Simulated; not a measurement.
# Co5Y, PBE +U: a self-consistent calculation at fixed positions

Program: an electronic-structure code (development build), plane waves with its own PAW datasets. The cell matches entry 1540133 of the Crystallography Open Database, at 0.971 times its volume per atom.

## Input

Lengths are in Å, energies in eV and positions fractional. Keys for the starting density, mixing and convergence are left out.

```yaml
crystal:
  lattice:
    - [4.865117, 0.0, 0.0]
    - [-2.432559, 4.213316, 0.0]
    - [0.0, 0.0, 3.942388]
  atoms:
    - { symbol: Co, position: [0.3333, 0.6667, 0.0] }
    - { symbol: Co, position: [0.6666, 0.3333, 0.0] }
    - { symbol: Co, position: [0.5, 0.0, 0.5] }
    - { symbol: Co, position: [0.5, 0.5, 0.5] }
    - { symbol: Co, position: [0.0, 0.5, 0.5] }
    - { symbol: "Y", position: [0.0, 0.0, 0.0] }
kpoints:
  mp_grid: { grid: [4, 4, 5], shift: [0.0, 0.0, 0.0] }
magnetization:
  spin_polarized: false
scf:
  occupations: { method: tetrahedron }
  lower_state_search: "off"
hamiltonian:
  pseudopotentials: { kind: paw }
  xc: pbe
  hubbard:
    projectors: all-electron-ortho-atomic
    sites: [{ species: Co, l: d, u_eff: 6.59 }]
basis:
  ecutwfc: 420
```

## Result

- Free energy: -29454.4846 eV per cell, -4909.0808 eV per atom (its zero depends on the PAW datasets)
- Valence electrons: 96
- k-points at the start of the run: 21
- Spin: not polarised

Electrons near each atom are the smooth valence density's integral over a sphere (radii in Å: Co 1.39, Y 1.40). The spheres may overlap, only waves up to 11 Å⁻¹ are summed, and the values aren't ionic charges.

| Atom | Electrons |
|---|---|
| Co 1 | 17.04 |
| Co 2 | 17.04 |
| Co 3 | 17.05 |
| Co 4 | 17.06 |
| Co 5 | 17.06 |
| Y 6 | 8.93 |

Eigenvalues of the Hubbard occupation matrices (for one spin):

- Co 1 3d: 0.64 0.64 0.92 0.92 0.93
- Co 2 3d: 0.64 0.64 0.92 0.92 0.93
- Co 3 3d: 0.44 0.83 0.85 0.94 0.96
- Co 4 3d: 0.44 0.83 0.85 0.94 0.96
- Co 5 3d: 0.44 0.83 0.85 0.94 0.96

Long-wave Fourier components of the smooth valence density, as its integral over the cell times exp(-iG·r), in electrons:

| h k l | d, Å | Re | Im |
|---|---|---|---|
| 0 1 0 | 4.213 | -21.8 | 0.00 |
| 1 0 0 | 4.213 | -21.8 | 0.00 |
| 1 -1 0 | 4.213 | -21.8 | 0.00 |
| 0 0 1 | 3.942 | -7.18 | 0.00 |
| 0 1 1 | 2.879 | 4.95 | 0.00 |
| 0 1 -1 | 2.879 | 4.95 | 0.00 |
| 1 0 1 | 2.879 | 4.94 | 0.00 |
| 1 0 -1 | 2.879 | 4.94 | 0.00 |
| 1 -1 1 | 2.879 | 4.94 | 0.00 |
| 1 -1 -1 | 2.879 | 4.94 | 0.00 |
| 1 1 0 | 2.433 | 15.0 | 0.01 |
| 1 -2 0 | 2.433 | 15.0 | 0.01 |
| 2 -1 0 | 2.433 | 15.0 | 0.01 |
| 0 2 0 | 2.107 | 23.3 | 0.00 |

A later search on this cell and these settings reached a lower state, so the state above isn't the ground state.
